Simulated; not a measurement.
# Li4O8Cr4, a composed functional: a self-consistent calculation at fixed positions

Program: an electronic-structure code (development build), plane waves with its own PAW datasets. The cell is a known structure type with other elements put in, at an estimated volume. It was generated, and needn't be a real material.

## Input

Lengths are in Å, energies in eV and positions fractional. Keys for the starting density, mixing and convergence are left out.

```yaml
crystal:
  lattice:
    - [5.226721, 0.0, 0.0]
    - [0.0, 6.168403, 0.0]
    - [0.0, 0.0, 4.848886]
  atoms:
    - { symbol: Li, position: [0.418, 0.128, 0.51], spin: 0.0 }
    - { symbol: Li, position: [0.582, 0.872, 0.01], spin: 0.0 }
    - { symbol: Li, position: [0.082, 0.628, 0.01], spin: 0.0 }
    - { symbol: Li, position: [0.918, 0.372, 0.51], spin: 0.0 }
    - { symbol: O, position: [0.0682, 0.1117, 0.3695], spin: 0.0 }
    - { symbol: O, position: [0.9318, 0.8883, 0.8695], spin: 0.0 }
    - { symbol: O, position: [0.4318, 0.6117, 0.8695], spin: 0.0 }
    - { symbol: O, position: [0.5682, 0.3883, 0.3695], spin: 0.0 }
    - { symbol: Cr, position: [0.08226, 0.12627, 0.0], spin: 3.0 }
    - { symbol: Cr, position: [0.91774, 0.87373, 0.5], spin: -3.0 }
    - { symbol: Cr, position: [0.41774, 0.62627, 0.5], spin: 3.0 }
    - { symbol: Cr, position: [0.58226, 0.37373, 0.0], spin: -3.0 }
    - { symbol: O, position: [0.4069, 0.1376, 0.8937], spin: 0.0 }
    - { symbol: O, position: [0.5931, 0.8624, 0.3937], spin: 0.0 }
    - { symbol: O, position: [0.0931, 0.6376, 0.3937], spin: 0.0 }
    - { symbol: O, position: [0.9069, 0.3624, 0.8937], spin: 0.0 }
kpoints:
  mp_grid: { grid: [4, 3, 4], shift: [0.5, 0.5, 0.0] }
magnetization:
  spin_polarized: true
scf:
  occupations: { method: fermi_dirac }
hamiltonian:
  pseudopotentials: { kind: paw }
  xc: { exchange: pbe, correlation: pbe }
basis:
  ecutwfc: 420
```

## Result

- Free energy: -18877.0686 eV per cell, -1179.8168 eV per atom (its zero depends on the PAW datasets)
- Energy extrapolated to zero smearing: -18876.9693 eV per cell
- Valence electrons: 116
- k-points at the start of the run: 24 (the crystal's symmetry wasn't imposed)
- Spin: collinear
- Total spin moment of the cell: about 0.0 μB

Electrons near each atom are the smooth valence density's integral over a sphere (radii in Å: Li 1.40, O 0.95, Cr 1.40). The spheres may overlap, only waves up to 11 Å⁻¹ are summed, and the values aren't ionic charges. The spin moments are the program's own, from other spheres that don't overlap.

| Atom | Electrons | Spin moment, μB |
|---|---|---|
| Li 1 | 3.97 | 0.00 |
| Li 2 | 3.97 | 0.00 |
| Li 3 | 3.97 | 0.00 |
| Li 4 | 3.97 | 0.00 |
| O 5 | 5.84 | -0.01 |
| O 6 | 5.84 | 0.01 |
| O 7 | 5.84 | 0.01 |
| O 8 | 5.84 | -0.01 |
| Cr 9 | 15.20 | 1.75 |
| Cr 10 | 15.20 | -1.75 |
| Cr 11 | 15.20 | -1.75 |
| Cr 12 | 15.20 | 1.75 |
| O 13 | 5.84 | 0.00 |
| O 14 | 5.84 | 0.00 |
| O 15 | 5.84 | 0.00 |
| O 16 | 5.84 | 0.00 |

Long-wave Fourier components of the smooth valence density, as the integral over the cell of the density times exp(-iG·r), in electrons:

| h k l | d, Å | Re | Im |
|---|---|---|---|
| 1 1 0 | 3.988 | 24.3 | 0.00 |
| 1 -1 0 | 3.988 | 24.3 | 0.00 |
| 0 1 1 | 3.812 | 0.31 | -27.3 |
| 0 1 -1 | 3.812 | -0.31 | -27.3 |
| 0 2 0 | 3.084 | -0.75 | 0.00 |
| 1 1 1 | 3.080 | -0.02 | -11.7 |
| 1 1 -1 | 3.080 | 0.02 | -11.7 |
| 1 -1 1 | 3.080 | -0.02 | -11.7 |
| 1 -1 -1 | 3.080 | 0.02 | -11.7 |
| 1 2 0 | 2.656 | -36.4 | 0.00 |
| 1 -2 0 | 2.656 | 36.4 | 0.00 |
| 2 0 0 | 2.613 | 38.2 | 0.00 |
| 0 0 2 | 2.424 | 41.2 | 29.4 |
| 2 1 0 | 2.406 | -12.0 | 0.00 |

This state isn't known to be the ground state.
